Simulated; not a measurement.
# SnTl2Zn2S6, a composed functional: a self-consistent calculation at fixed positions

Program: an electronic-structure code (development build), plane waves with its own PAW datasets. The cell is a known structure type with other elements put in, at an estimated volume. It was generated, and needn't be a real material.

## Input

Lengths are in Å, energies in eV and positions fractional. Keys for the starting density, mixing and convergence are left out.

```yaml
crystal:
  lattice:
    - [6.623136, 0.0, 0.0]
    - [-3.311568, 5.735804, 0.0]
    - [0.0, 0.0, 7.103016]
  atoms:
    - { symbol: Sn, position: [0.0, 0.0, 0.0] }
    - { symbol: Tl, position: [0.33333, 0.66667, 0.3823] }
    - { symbol: Tl, position: [0.66667, 0.33333, 0.6177] }
    - { symbol: Zn, position: [0.33333, 0.66667, 0.9266] }
    - { symbol: Zn, position: [0.66667, 0.33333, 0.0734] }
    - { symbol: S, position: [0.2051, 0.3346, 0.7684] }
    - { symbol: S, position: [0.6654, 0.8705, 0.7684] }
    - { symbol: S, position: [0.1295, 0.7949, 0.7684] }
    - { symbol: S, position: [0.7949, 0.6654, 0.2316] }
    - { symbol: S, position: [0.3346, 0.1295, 0.2316] }
    - { symbol: S, position: [0.8705, 0.2051, 0.2316] }
kpoints:
  mp_grid: { grid: [3, 3, 3], shift: [0.0, 0.0, 0.0] }
magnetization:
  spin_polarized: false
scf:
  occupations: { method: fermi_dirac }
  lower_state_search: "off"
hamiltonian:
  pseudopotentials: { kind: paw }
  xc: { exchange: slater, correlation: none }
basis:
  ecutwfc: 420
```

## Result

- Free energy: -38941.1734 eV per cell, -3540.1067 eV per atom (its zero depends on the PAW datasets)
- Energy extrapolated to zero smearing: -38941.0767 eV per cell
- Valence electrons: 100
- k-points at the start of the run: 8
- Spin: not polarised

Electrons near each atom are the smooth valence density's integral over a sphere (radii in Å: Sn 1.40, Tl 1.40, Zn 1.40, S 1.32). The spheres may overlap, only waves up to 11 Å⁻¹ are summed, and the values aren't ionic charges.

| Atom | Electrons |
|---|---|
| Sn 1 | 12.32 |
| Tl 2 | 11.09 |
| Tl 3 | 11.09 |
| Zn 4 | 11.54 |
| Zn 5 | 11.54 |
| S 6 | 5.19 |
| S 7 | 5.19 |
| S 8 | 5.19 |
| S 9 | 5.19 |
| S 10 | 5.19 |
| S 11 | 5.19 |

Long-wave Fourier components of the smooth valence density, as its integral over the cell times exp(-iG·r), in electrons:

| h k l | d, Å | Re | Im |
|---|---|---|---|
| 0 0 1 | 7.103 | 18.9 | 0.00 |
| 0 1 0 | 5.736 | -5.13 | 0.00 |
| 1 0 0 | 5.736 | -5.13 | 0.00 |
| 1 -1 0 | 5.736 | -5.13 | 0.00 |
| 0 1 1 | 4.463 | 5.50 | 0.00 |
| 0 1 -1 | 4.463 | 12.4 | 0.00 |
| 1 0 1 | 4.463 | 12.4 | 0.00 |
| 1 0 -1 | 4.463 | 5.50 | 0.00 |
| 1 -1 1 | 4.463 | 5.50 | 0.00 |
| 1 -1 -1 | 4.463 | 12.4 | 0.00 |
| 0 0 2 | 3.551 | 2.28 | 0.00 |
| 1 1 0 | 3.312 | 34.8 | 0.00 |
| 1 -2 0 | 3.312 | 34.8 | 0.00 |
| 2 -1 0 | 3.312 | 34.8 | 0.00 |

This state isn't known to be the ground state.
